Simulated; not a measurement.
# Bi4I4Ge4, a composed functional: a self-consistent calculation at fixed positions

Program: an electronic-structure code (development build), plane waves with its own PAW datasets. The cell is a known structure type with other elements put in, at an estimated volume. It was generated, and needn't be a real material.

## Input

Lengths are in Å, energies in eV and positions fractional. Keys for the starting density, mixing and convergence are left out.

```yaml
crystal:
  lattice:
    - [8.482967, 0.0, 0.0]
    - [0.0, 10.177555, 0.0]
    - [0.0, 0.0, 4.151239]
  atoms:
    - { symbol: Bi, position: [0.13, 0.127, 0.25] }
    - { symbol: Bi, position: [0.87, 0.873, 0.75] }
    - { symbol: Bi, position: [0.63, 0.373, 0.25] }
    - { symbol: Bi, position: [0.37, 0.627, 0.75] }
    - { symbol: I, position: [0.48, 0.82, 0.25] }
    - { symbol: I, position: [0.52, 0.18, 0.75] }
    - { symbol: I, position: [0.98, 0.68, 0.25] }
    - { symbol: I, position: [0.02, 0.32, 0.75] }
    - { symbol: Ge, position: [0.825, 0.04, 0.25] }
    - { symbol: Ge, position: [0.175, 0.96, 0.75] }
    - { symbol: Ge, position: [0.325, 0.46, 0.25] }
    - { symbol: Ge, position: [0.675, 0.54, 0.75] }
kpoints:
  mp_grid: { grid: [2, 2, 4], shift: [0.5, 0.0, 0.0] }
magnetization:
  spin_polarized: false
scf:
  occupations: { method: cold, width: 0.0178 }
  lower_state_search: "off"
hamiltonian:
  pseudopotentials: { kind: paw }
  xc: { exchange: r2scan, correlation: pbe }
basis:
  ecutwfc: 500
```

## Result

- Free energy: -96950.4496 eV per cell, -8079.2041 eV per atom (its zero depends on the PAW datasets)
- Energy extrapolated to zero smearing: -96950.4491 eV per cell
- Valence electrons: 184
- k-points at the start of the run: 6
- Spin: not polarised

Electrons near each atom are the smooth valence density's integral over a sphere (radii in Å: Bi 1.40, I 1.40, Ge 1.40). The spheres may overlap, only waves up to 11 Å⁻¹ are summed, and the values aren't ionic charges.

| Atom | Electrons |
|---|---|
| Bi 1 | 12.89 |
| Bi 2 | 12.89 |
| Bi 3 | 12.89 |
| Bi 4 | 12.89 |
| I 5 | 15.10 |
| I 6 | 15.10 |
| I 7 | 15.10 |
| I 8 | 15.10 |
| Ge 9 | 12.81 |
| Ge 10 | 12.81 |
| Ge 11 | 12.81 |
| Ge 12 | 12.81 |

Long-wave Fourier components of the smooth valence density, as its integral over the cell times exp(-iG·r), in electrons:

| h k l | d, Å | Re | Im |
|---|---|---|---|
| 1 1 0 | 6.516 | 21.4 | 0.00 |
| 1 -1 0 | 6.516 | 21.4 | 0.00 |
| 0 2 0 | 5.089 | 5.52 | 0.00 |
| 1 2 0 | 4.364 | -6.52 | 0.00 |
| 1 -2 0 | 4.364 | 6.52 | 0.00 |
| 2 0 0 | 4.242 | 20.4 | 0.00 |
| 2 1 0 | 3.915 | -30.5 | 0.00 |
| 2 -1 0 | 3.915 | 30.5 | 0.00 |
| 0 1 1 | 3.844 | 4.95 | 0.00 |
| 0 1 -1 | 3.844 | -4.95 | 0.00 |
| 1 1 1 | 3.501 | 15.1 | 0.00 |
| 1 1 -1 | 3.501 | -15.1 | 0.00 |
| 1 -1 1 | 3.501 | 15.1 | 0.00 |
| 1 -1 -1 | 3.501 | -15.1 | 0.00 |

This state isn't known to be the ground state.
